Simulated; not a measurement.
# NiN2H2S2Co4Rh4As4, PBE: a self-consistent calculation at fixed positions

Program: an electronic-structure code (development build), plane waves with its own PAW datasets. The cell is a stack of two films. It was generated, and needn't be a real material.

## Input

Lengths are in Å, energies in eV and positions fractional. Keys for the starting density, mixing and convergence are left out.

```yaml
crystal:
  lattice:
    - [3.672256, 0.021782, 0.023898]
    - [-0.035725, -5.966044, -0.080429]
    - [0.080771, 0.165742, 12.418543]
  atoms:
    - { symbol: Ni, position: [0.136544, 0.984716, 0.194153] }
    - { symbol: "N", position: [0.108748, 0.751875, 0.08769] }
    - { symbol: "N", position: [0.109083, 0.216465, 0.309941] }
    - { symbol: H, position: [0.125726, 0.65583, 0.017321] }
    - { symbol: H, position: [0.110487, 0.298165, 0.38541] }
    - { symbol: S, position: [0.625131, 0.790498, 0.295201] }
    - { symbol: S, position: [0.59531, 0.182847, 0.098575] }
    - { symbol: Co, position: [0.522656, 0.554081, 0.68981] }
    - { symbol: Co, position: [0.054344, 0.323815, 0.976401] }
    - { symbol: Co, position: [0.535026, 0.035088, 0.908] }
    - { symbol: Co, position: [0.037074, 0.838149, 0.611402] }
    - { symbol: Rh, position: [0.55598, 0.662078, 0.471964] }
    - { symbol: Rh, position: [0.030085, 0.239718, 0.758004] }
    - { symbol: Rh, position: [0.497812, 0.165218, 0.559147] }
    - { symbol: Rh, position: [0.044064, 0.712626, 0.835222] }
    - { symbol: As, position: [0.51499, 0.956457, 0.716484] }
    - { symbol: As, position: [0.010443, 0.966696, 0.445623] }
    - { symbol: As, position: [0.527431, 0.433308, 0.868837] }
    - { symbol: As, position: [0.014838, 0.438232, 0.583255] }
kpoints:
  mp_grid: { grid: [5, 3, 2], shift: [0.5, 0.5, 0.0] }
magnetization:
  spin_polarized: false
scf:
  occupations: { method: fermi_dirac }
  lower_state_search: "off"
hamiltonian:
  pseudopotentials: { kind: paw }
  xc: pbe
basis:
  ecutwfc: 420
```

## Result

- Free energy: -73977.9263 eV per cell, -3893.5751 eV per atom (its zero depends on the PAW datasets)
- Energy extrapolated to zero smearing: -73977.5560 eV per cell
- Valence electrons: 238
- k-points at the start of the run: 16
- Spin: not polarised

Electrons near each atom are the smooth valence density's integral over a sphere (radii in Å: Ni 1.38, N 1.02, H 0.66, S 1.32, Co 1.39, Rh 1.40, As 1.40). The spheres may overlap, only waves up to 11 Å⁻¹ are summed, and the values aren't ionic charges.

| Atom | Electrons |
|---|---|
| Ni 1 | 17.76 |
| N 2 | 4.71 |
| N 3 | 4.73 |
| H 4 | 0.94 |
| H 5 | 0.91 |
| S 6 | 5.21 |
| S 7 | 5.17 |
| Co 8 | 17.12 |
| Co 9 | 16.66 |
| Co 10 | 16.54 |
| Co 11 | 17.23 |
| Rh 12 | 16.28 |
| Rh 13 | 16.43 |
| Rh 14 | 16.52 |
| Rh 15 | 16.21 |
| As 16 | 14.66 |
| As 17 | 14.30 |
| As 18 | 14.55 |
| As 19 | 14.57 |

Long-wave Fourier components of the smooth valence density, as its integral over the cell times exp(-iG·r), in electrons:

| h k l | d, Å | Re | Im |
|---|---|---|---|
| 0 0 1 | 12.414 | -18.6 | 65.6 |
| 0 0 2 | 6.207 | 3.71 | -5.92 |
| 0 1 0 | 5.964 | 20.2 | -1.61 |
| 0 1 -1 | 5.433 | -6.83 | 1.48 |
| 0 1 1 | 5.321 | 2.52 | -45.9 |
| 0 1 -2 | 4.359 | -13.2 | -3.04 |
| 0 1 2 | 4.244 | -5.21 | -14.7 |
| 0 0 3 | 4.138 | -16.9 | 22.2 |
| 1 0 0 | 3.672 | 10.7 | -15.7 |
| 1 0 1 | 3.533 | -3.99 | -24.1 |
| 1 0 -1 | 3.509 | 11.2 | 8.79 |
| 0 1 -3 | 3.443 | -26.4 | -14.7 |
| 0 1 3 | 3.358 | -0.57 | -9.17 |
| 1 0 2 | 3.178 | -8.88 | -3.23 |

This state isn't known to be the ground state.
